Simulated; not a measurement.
# Mg2Mn4O8, revPBE: a self-consistent calculation at fixed positions

Program: an electronic-structure code (development build), plane waves with its own PAW datasets. The cell is strained, with displaced atoms. It was generated, and needn't be a real material.

## Input

Lengths are in Å, energies in eV and positions fractional. Keys for the starting density, mixing and convergence are left out.

```yaml
crystal:
  lattice:
    - [0.016431, 5.672033, -0.016159]
    - [5.629516, 0.016431, -0.077567]
    - [2.885845, 2.85733, -4.686038]
  atoms:
    - { symbol: Mg, position: [0.984336, 0.9873, 0.024842] }
    - { symbol: Mg, position: [0.767491, 0.266341, 0.47229] }
    - { symbol: Mn, position: [0.898034, 0.619672, 0.741572] }
    - { symbol: Mn, position: [0.38976, 0.594641, 0.250459] }
    - { symbol: Mn, position: [0.358924, 0.636758, 0.728743] }
    - { symbol: Mn, position: [0.3665, 0.121856, 0.2474] }
    - { symbol: O, position: [0.647562, 0.370229, 0.241668] }
    - { symbol: O, position: [0.134774, 0.405106, 0.736431] }
    - { symbol: O, position: [0.107414, 0.374522, 0.247131] }
    - { symbol: O, position: [0.122312, 0.873865, 0.717838] }
    - { symbol: O, position: [0.131248, 0.874849, 0.241515] }
    - { symbol: O, position: [0.630392, 0.367111, 0.73992] }
    - { symbol: O, position: [0.631049, 0.888476, 0.230459] }
    - { symbol: O, position: [0.63353, 0.900938, 0.72832] }
kpoints:
  mp_grid: { grid: [4, 4, 4], shift: [0.5, 0.0, 0.0] }
magnetization:
  spin_polarized: false
scf:
  occupations: { method: gaussian, width: 0.0487 }
  lower_state_search: "off"
hamiltonian:
  pseudopotentials: { kind: paw }
  xc: revpbe
basis:
  ecutwfc: 420
```

## Result

- Free energy: -24006.8117 eV per cell, -1714.7723 eV per atom (its zero depends on the PAW datasets)
- Energy extrapolated to zero smearing: -24006.7979 eV per cell
- Valence electrons: 128
- k-points at the start of the run: 32
- Spin: not polarised

Electrons near each atom are the smooth valence density's integral over a sphere (radii in Å: Mg 1.40, Mn 1.40, O 0.95). The spheres may overlap, only waves up to 11 Å⁻¹ are summed, and the values aren't ionic charges.

| Atom | Electrons |
|---|---|
| Mg 1 | 10.61 |
| Mg 2 | 11.92 |
| Mn 3 | 15.23 |
| Mn 4 | 14.64 |
| Mn 5 | 15.06 |
| Mn 6 | 14.77 |
| O 7 | 5.73 |
| O 8 | 5.79 |
| O 9 | 5.73 |
| O 10 | 5.73 |
| O 11 | 5.71 |
| O 12 | 5.64 |
| O 13 | 5.73 |
| O 14 | 5.64 |

Long-wave Fourier components of the smooth valence density, as its integral over the cell times exp(-iG·r), in electrons:

| h k l | d, Å | Re | Im |
|---|---|---|---|
| 0 1 1 | 4.871 | -11.0 | -10.9 |
| 1 0 1 | 4.851 | -6.13 | 12.0 |
| 1 0 0 | 4.827 | -5.74 | -9.30 |
| 0 1 0 | 4.754 | -10.7 | 8.26 |
| 0 0 1 | 4.638 | -3.47 | -3.02 |
| 1 1 1 | 4.006 | -6.29 | 0.24 |
| 1 -1 0 | 3.984 | -3.98 | -0.21 |
| 1 1 2 | 3.067 | 15.0 | -4.69 |
| 1 -1 -1 | 3.045 | 14.8 | 6.01 |
| 1 -1 1 | 2.999 | 14.1 | -7.10 |
| 1 1 0 | 2.997 | 14.2 | 3.12 |
| 2 0 1 | 2.836 | 14.6 | -0.80 |
| 0 2 1 | 2.814 | 15.0 | -2.30 |
| 0 1 2 | 2.742 | 26.6 | -19.6 |

This state isn't known to be the ground state.
